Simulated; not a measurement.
# H2Sn2Ga2Ca2, PBE: a self-consistent calculation at fixed positions

Program: an electronic-structure code (development build), plane waves with its own PAW datasets. The cell is a known structure type with other elements put in, at an estimated volume, with no exact symmetry. It was generated, and needn't be a real material.

## Input

Lengths are in Å, energies in eV and positions fractional. Keys for the starting density, mixing and convergence are left out.

```yaml
crystal:
  lattice:
    - [2.13063236, 3.7626933, -4.85464887]
    - [-2.13250746, 3.72639422, -0.02857627]
    - [2.26135669, 3.76340301, 4.91288674]
  atoms:
    - { symbol: H, position: [0.348829, 0.676281, 0.313871] }
    - { symbol: H, position: [0.853167, 0.675154, 0.817763] }
    - { symbol: Sn, position: [0.447251, 0.32834, 0.896769] }
    - { symbol: Sn, position: [0.948392, 0.336946, 0.393112] }
    - { symbol: Ga, position: [0.025486, 0.659192, 0.639298] }
    - { symbol: Ga, position: [0.53007, 0.662342, 0.153309] }
    - { symbol: Ca, position: [0.001563, 0.996327, 0.000786] }
    - { symbol: Ca, position: [0.502133, 0.999942, 0.510635] }
kpoints:
  mp_grid: { grid: [3, 5, 3], shift: [0.5, 0.0, 0.0] }
magnetization:
  spin_polarized: true
scf:
  occupations: { method: fermi_dirac }
hamiltonian:
  pseudopotentials: { kind: paw }
  xc: pbe
total_charge: 1
basis:
  ecutwfc: 420
```

## Result

- Free energy: -23291.2239 eV per cell, -2911.4030 eV per atom (its zero depends on the PAW datasets)
- Energy extrapolated to zero smearing: -23291.1751 eV per cell
- Valence electrons: 75
- k-points at the start of the run: 23
- Spin: collinear, with every site's spin moment under 0.01 μB

Electrons near each atom are the smooth valence density's integral over a sphere (radii in Å: H 0.66, Sn 1.40, Ga 1.40, Ca 1.40). The spheres may overlap, only waves up to 11 Å⁻¹ are summed, and the values aren't ionic charges.

| Atom | Electrons |
|---|---|
| H 1 | 0.65 |
| H 2 | 0.64 |
| Sn 3 | 12.33 |
| Sn 4 | 12.37 |
| Ga 5 | 12.20 |
| Ga 6 | 12.21 |
| Ca 7 | 8.35 |
| Ca 8 | 8.36 |

Long-wave Fourier components of the smooth valence density, as its integral over the cell times exp(-iG·r), in electrons:

| h k l | d, Å | Re | Im |
|---|---|---|---|
| 0 0 1 | 6.040 | -0.60 | -0.34 |
| 1 0 0 | 5.906 | 0.11 | 0.27 |
| 1 0 -1 | 4.883 | -20.4 | -7.77 |
| 1 1 0 | 3.950 | -1.07 | 0.12 |
| 0 1 1 | 3.911 | 1.36 | 0.25 |
| 1 0 1 | 3.774 | -7.72 | 2.49 |
| 1 1 1 | 3.744 | -6.85 | -1.89 |
| 0 1 0 | 3.719 | -8.01 | 1.90 |
| 0 0 2 | 3.020 | 9.42 | -1.37 |
| 1 0 -2 | 3.014 | 1.04 | -0.79 |
| 1 1 -1 | 2.992 | 40.5 | 7.62 |
| 2 1 0 | 2.971 | 8.40 | 0.54 |
| 0 1 2 | 2.971 | 39.3 | -7.92 |
| 2 0 -1 | 2.964 | -0.13 | 0.21 |

This state isn't known to be the ground state.
